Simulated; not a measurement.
# LaRb, r2SCAN: a self-consistent calculation at fixed positions

Program: an electronic-structure code (development build), plane waves with its own PAW datasets. The system is an isolated atom, molecule or cluster in a periodic box.

## Input

Lengths are in Å, energies in eV and positions fractional. Keys for the starting density, mixing and convergence are left out.

```yaml
crystal:
  lattice:
    - [14.852558, 0.0, 0.0]
    - [0.0, 11.259977, 0.0]
    - [0.0, 0.0, 11.101297]
  atoms:
    - { symbol: La, position: [0.028259, 0.225504, 0.651412] }
    - { symbol: Rb, position: [0.807226, 0.432661, 0.496934] }
kpoints:
  mp_grid: { grid: [1, 1, 1], shift: [0.0, 0.0, 0.0] }
magnetization:
  spin_polarized: false
scf:
  occupations: { method: fermi_dirac }
  lower_state_search: "off"
hamiltonian:
  pseudopotentials: { kind: paw }
  xc: r2scan
basis:
  ecutwfc: 500
```

## Result

- Free energy: -9537.8345 eV per cell, -4768.9172 eV per atom (its zero depends on the PAW datasets)
- Energy extrapolated to zero smearing: -9537.6667 eV per cell
- Valence electrons: 20
- k-points at the start of the run: 1
- Spin: not polarised

Electrons near each atom are the smooth valence density's integral over a sphere (radii in Å: La 1.40, Rb 1.40). The spheres may overlap, only waves up to 11 Å⁻¹ are summed, and the values aren't ionic charges.

| Atom | Electrons |
|---|---|
| La 1 | 8.11 |
| Rb 2 | 7.43 |

Long-wave Fourier components of the smooth valence density, as its integral over the cell times exp(-iG·r), in electrons:

| h k l | d, Å | Re | Im |
|---|---|---|---|
| 1 0 0 | 14.853 | 13.4 | 6.05 |
| 0 1 0 | 11.260 | -5.92 | -13.4 |
| 0 0 1 | 11.101 | -14.0 | 8.05 |
| 1 1 0 | 8.973 | 0.32 | -17.4 |
| 1 -1 0 | 8.973 | -2.62 | 3.65 |
| 1 0 1 | 8.892 | -6.90 | 1.22 |
| 1 0 -1 | 8.892 | -9.65 | -13.9 |
| 0 1 1 | 7.905 | 13.4 | 9.63 |
| 0 1 -1 | 7.905 | -1.13 | 7.29 |
| 2 0 0 | 7.426 | 2.85 | 2.02 |
| 1 1 1 | 6.978 | 6.52 | 12.3 |
| 1 1 -1 | 6.978 | -7.26 | 12.6 |
| 1 -1 1 | 6.978 | -3.13 | 2.53 |
| 1 -1 -1 | 6.978 | 10.4 | -1.88 |

This state isn't known to be the ground state.
